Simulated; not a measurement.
# Fe2O2Br2, HSE06: a self-consistent calculation at fixed positions

Program: an electronic-structure code (development build), plane waves with its own PAW datasets. The cell is a known structure type with other elements put in, at an estimated volume. It was generated, and needn't be a real material.

## Input

Lengths are in Å, energies in eV and positions fractional. Keys for the starting density, mixing and convergence are left out.

```yaml
crystal:
  lattice:
    - [3.798421, 0.0, 0.0]
    - [0.0, 3.17797, 0.0]
    - [0.0, 0.0, 8.220243]
  atoms:
    - { symbol: Fe, position: [0.25, 0.25, 0.102], spin: 4.0 }
    - { symbol: Fe, position: [0.75, 0.75, 0.898], spin: -4.0 }
    - { symbol: O, position: [0.25, 0.75, 0.965] }
    - { symbol: O, position: [0.75, 0.25, 0.035] }
    - { symbol: Br, position: [0.25, 0.75, 0.32] }
    - { symbol: Br, position: [0.75, 0.25, 0.68] }
kpoints:
  mp_grid: { grid: [5, 6, 3], shift: [0, 0, 0] }
magnetization:
  spin_polarized: true
scf:
  occupations: { method: fermi_dirac, width: 0.1074 }
hamiltonian:
  pseudopotentials: { kind: paw }
  xc: hse06
basis:
  ecutwfc: 420
```

## Result

- Free energy: -15664.4104 eV per cell, -2610.7351 eV per atom (its zero depends on the PAW datasets)
- Energy extrapolated to zero smearing: -15664.4103 eV per cell
- Valence electrons: 58
- k-points at the start of the run: 24
- Spin: collinear
- Total spin moment of the cell: about 0.0 μB

Electrons near each atom are the smooth valence density's integral over a sphere (radii in Å: Fe 1.40, O 0.95, Br 1.40). The spheres may overlap, only waves up to 11 Å⁻¹ are summed, and the values aren't ionic charges. The spin moments are the program's own, from other spheres that don't overlap.

| Atom | Electrons | Spin moment, μB |
|---|---|---|
| Fe 1 | 16.01 | 3.89 |
| Fe 2 | 16.01 | -3.89 |
| O 3 | 5.86 | 0.04 |
| O 4 | 5.86 | -0.04 |
| Br 5 | 6.24 | 0.19 |
| Br 6 | 6.24 | -0.19 |

Long-wave Fourier components of the smooth valence density, as its integral over the cell times exp(-iG·r), in electrons:

| h k l | d, Å | Re | Im |
|---|---|---|---|
| 0 0 1 | 8.220 | 30.0 | 0.00 |
| 0 0 2 | 4.110 | 11.0 | 0.00 |
| 1 0 1 | 3.448 | -18.7 | 0.00 |
| 1 0 -1 | 3.448 | 18.7 | 0.00 |
| 0 1 1 | 2.964 | -10.1 | 0.00 |
| 0 1 -1 | 2.964 | 10.1 | 0.00 |
| 1 0 2 | 2.790 | -13.2 | 0.00 |
| 1 0 -2 | 2.790 | 13.2 | 0.00 |
| 0 0 3 | 2.740 | 3.99 | 0.00 |
| 0 1 2 | 2.514 | -25.5 | 0.00 |
| 0 1 -2 | 2.514 | 25.5 | 0.00 |
| 1 1 0 | 2.437 | -8.38 | 0.00 |
| 1 -1 0 | 2.437 | 8.38 | 0.00 |
| 1 1 1 | 2.337 | -9.28 | 0.00 |

This state isn't known to be the ground state. A hybrid can settle in a wrong state on a partly filled d or f shell, so these values are doubtful.
